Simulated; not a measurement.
# SrIrO3, PBE +U with spin-orbit coupling: a self-consistent calculation at fixed positions

Program: an electronic-structure code (development build), plane waves with its own PAW datasets. The cell is a known structure type with other elements put in, then strained and with its atoms displaced. It was generated, and needn't be a real material.

## Input

Lengths are in Å, energies in eV and positions fractional. Keys for the starting density, mixing and convergence are left out.

```yaml
crystal:
  lattice:
    - [3.911716, -0.027511, 0.004049]
    - [-0.027511, 3.822193, 0.071396]
    - [0.004049, 0.071396, 3.908072]
  atoms:
    - { symbol: Sr, position: [0.977699, 0.008256, 0.964002] }
    - { symbol: Ir, position: [0.497268, 0.532237, 0.465766], spin: 1, spin_axis: [0.99997, -0.00703, 0.00104] }
    - { symbol: O, position: [0.467895, 0.482246, 0.995673] }
    - { symbol: O, position: [0.953819, 0.494014, 0.523557] }
    - { symbol: O, position: [0.475603, 0.942336, 0.514168] }
kpoints:
  mp_grid: { grid: [5, 5, 5], shift: [0.0, 0.5, 0.5] }
magnetization:
  noncollinear: true
  spin_orbit: true
scf:
  occupations: { method: fermi_dirac, width: 0.021 }
hamiltonian:
  pseudopotentials: { kind: paw_fr }
  xc: pbe
  hubbard:
    projectors: all-electron-ortho-atomic
    sites: [{ species: Ir, l: d, u_eff: 3.62 }]
basis:
  ecutwfc: 420
```

## Result

- Free energy: -17208.5517 eV per cell, -3441.7103 eV per atom (its zero depends on the PAW datasets)
- Energy extrapolated to zero smearing: -17208.5510 eV per cell
- Valence electrons: 45
- k-points at the start of the run: 125
- Spin: spinor wavefunctions
- Total spin moment of the cell: about (0.1, 0.6, -0.1) μB

Electrons near each atom are the smooth valence density's integral over a sphere (radii in Å: Sr 1.40, Ir 1.40, O 0.95). The spheres may overlap, only waves up to 11 Å⁻¹ are summed, and the values aren't ionic charges. The spin moments are the program's own, under a smooth weight round each atom that overlaps its neighbours', so an atom can show some of a neighbour's spin and they needn't add up to the total.

| Atom | Electrons | Spin moment (x, y, z), μB |
|---|---|---|
| Sr 1 | 8.11 | 0.00, 0.01, 0.00 |
| Ir 2 | 17.80 | 0.05, 0.30, -0.07 |
| O 3 | 5.82 | -0.01, 0.07, -0.06 |
| O 4 | 5.85 | 0.05, 0.07, 0.00 |
| O 5 | 6.15 | 0.01, 0.19, -0.02 |

Eigenvalues of the Hubbard occupation matrices (spin and orbital together):

- Ir 2 5d: 0.43 0.44 0.45 0.46 0.48 0.94 0.95 0.97 0.98 0.98

Long-wave Fourier components of the smooth valence density, as the integral over the cell of the density times exp(-iG·r), in electrons:

| h k l | d, Å | Re | Im |
|---|---|---|---|
| 1 0 0 | 3.911 | -11.1 | 0.28 |
| 0 0 1 | 3.906 | -10.8 | 0.18 |
| 0 1 0 | 3.820 | -11.1 | 3.06 |
| 0 1 1 | 2.783 | 9.18 | -1.35 |
| 1 0 1 | 2.767 | 8.59 | 2.31 |
| 1 0 -1 | 2.760 | 9.04 | -3.68 |
| 1 -1 0 | 2.753 | 8.83 | 2.95 |
| 1 1 0 | 2.714 | 9.07 | -3.40 |
| 0 1 -1 | 2.682 | 7.97 | -6.05 |
| 1 -1 -1 | 2.277 | 6.30 | 1.09 |
| 1 1 1 | 2.258 | 5.85 | 4.04 |
| 1 -1 1 | 2.224 | 6.69 | -2.04 |
| 1 1 -1 | 2.200 | 5.84 | 6.80 |
| 2 0 0 | 1.956 | 15.5 | 4.45 |

This state isn't known to be the ground state.
